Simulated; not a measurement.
# Mo2O8Cl2Fe2, PBE: a self-consistent calculation at fixed positions

Program: an electronic-structure code (development build), plane waves with its own PAW datasets. The cell is strained, with displaced atoms. It was generated, and needn't be a real material.

## Input

Lengths are in Å, energies in eV and positions fractional. Keys for the starting density, mixing and convergence are left out.

```yaml
crystal:
  lattice:
    - [6.654452, 0.029313, -0.004259]
    - [0.029313, 6.686122, 0.011344]
    - [-0.003242, 0.008636, 5.062184]
  atoms:
    - { symbol: Mo, position: [0.747789, 0.253793, 0.001486] }
    - { symbol: Mo, position: [0.25617, 0.742949, 0.008605] }
    - { symbol: O, position: [0.248234, 0.968059, 0.20863] }
    - { symbol: O, position: [0.546289, 0.250491, 0.206107] }
    - { symbol: O, position: [0.229901, 0.541747, 0.210207] }
    - { symbol: O, position: [0.959138, 0.252704, 0.185668] }
    - { symbol: O, position: [0.751045, 0.044047, 0.803631] }
    - { symbol: O, position: [0.035184, 0.756169, 0.812738] }
    - { symbol: O, position: [0.753819, 0.467305, 0.788012] }
    - { symbol: O, position: [0.460247, 0.759235, 0.794245] }
    - { symbol: Cl, position: [0.239444, 0.2564, 0.713815] }
    - { symbol: Cl, position: [0.744819, 0.754044, 0.302788] }
    - { symbol: Fe, position: [0.251739, 0.248253, 0.284531] }
    - { symbol: Fe, position: [0.760428, 0.754998, 0.73497] }
kpoints:
  mp_grid: { grid: [3, 3, 4], shift: [0.5, 0.0, 0.0] }
magnetization:
  spin_polarized: false
scf:
  occupations: { method: fermi_dirac }
  lower_state_search: "off"
hamiltonian:
  pseudopotentials: { kind: paw }
  xc: pbe
basis:
  ecutwfc: 420
```

## Result

- Free energy: -25570.2969 eV per cell, -1826.4498 eV per atom (its zero depends on the PAW datasets)
- Energy extrapolated to zero smearing: -25570.0476 eV per cell
- Valence electrons: 122
- k-points at the start of the run: 19
- Spin: not polarised

Electrons near each atom are the smooth valence density's integral over a sphere (radii in Å: Mo 1.40, O 0.95, Cl 1.28, Fe 1.40). The spheres may overlap, only waves up to 11 Å⁻¹ are summed, and the values aren't ionic charges.

| Atom | Electrons |
|---|---|
| Mo 1 | 14.95 |
| Mo 2 | 14.52 |
| O 3 | 5.69 |
| O 4 | 5.81 |
| O 5 | 5.80 |
| O 6 | 5.81 |
| O 7 | 5.78 |
| O 8 | 5.75 |
| O 9 | 5.72 |
| O 10 | 5.74 |
| Cl 11 | 6.21 |
| Cl 12 | 6.20 |
| Fe 13 | 15.94 |
| Fe 14 | 16.11 |

Long-wave Fourier components of the smooth valence density, as its integral over the cell times exp(-iG·r), in electrons:

| h k l | d, Å | Re | Im |
|---|---|---|---|
| 0 1 0 | 6.686 | 0.17 | -0.14 |
| 1 0 0 | 6.654 | 1.44 | 0.49 |
| 0 0 1 | 5.062 | 27.0 | -0.32 |
| 1 1 0 | 4.737 | -7.17 | 0.83 |
| 1 -1 0 | 4.696 | 5.49 | 0.02 |
| 0 1 1 | 4.043 | -30.4 | 1.13 |
| 1 0 -1 | 4.031 | 32.2 | 0.65 |
| 0 1 -1 | 4.029 | 30.3 | 0.65 |
| 1 0 1 | 4.026 | -30.5 | 2.50 |
| 1 1 1 | 3.462 | 25.4 | -0.52 |
| 1 1 -1 | 3.456 | 26.1 | 0.86 |
| 1 -1 -1 | 3.448 | -25.7 | -0.91 |
| 1 -1 1 | 3.437 | -26.3 | 2.14 |
| 0 2 0 | 3.343 | -50.1 | 0.67 |

This state isn't known to be the ground state.
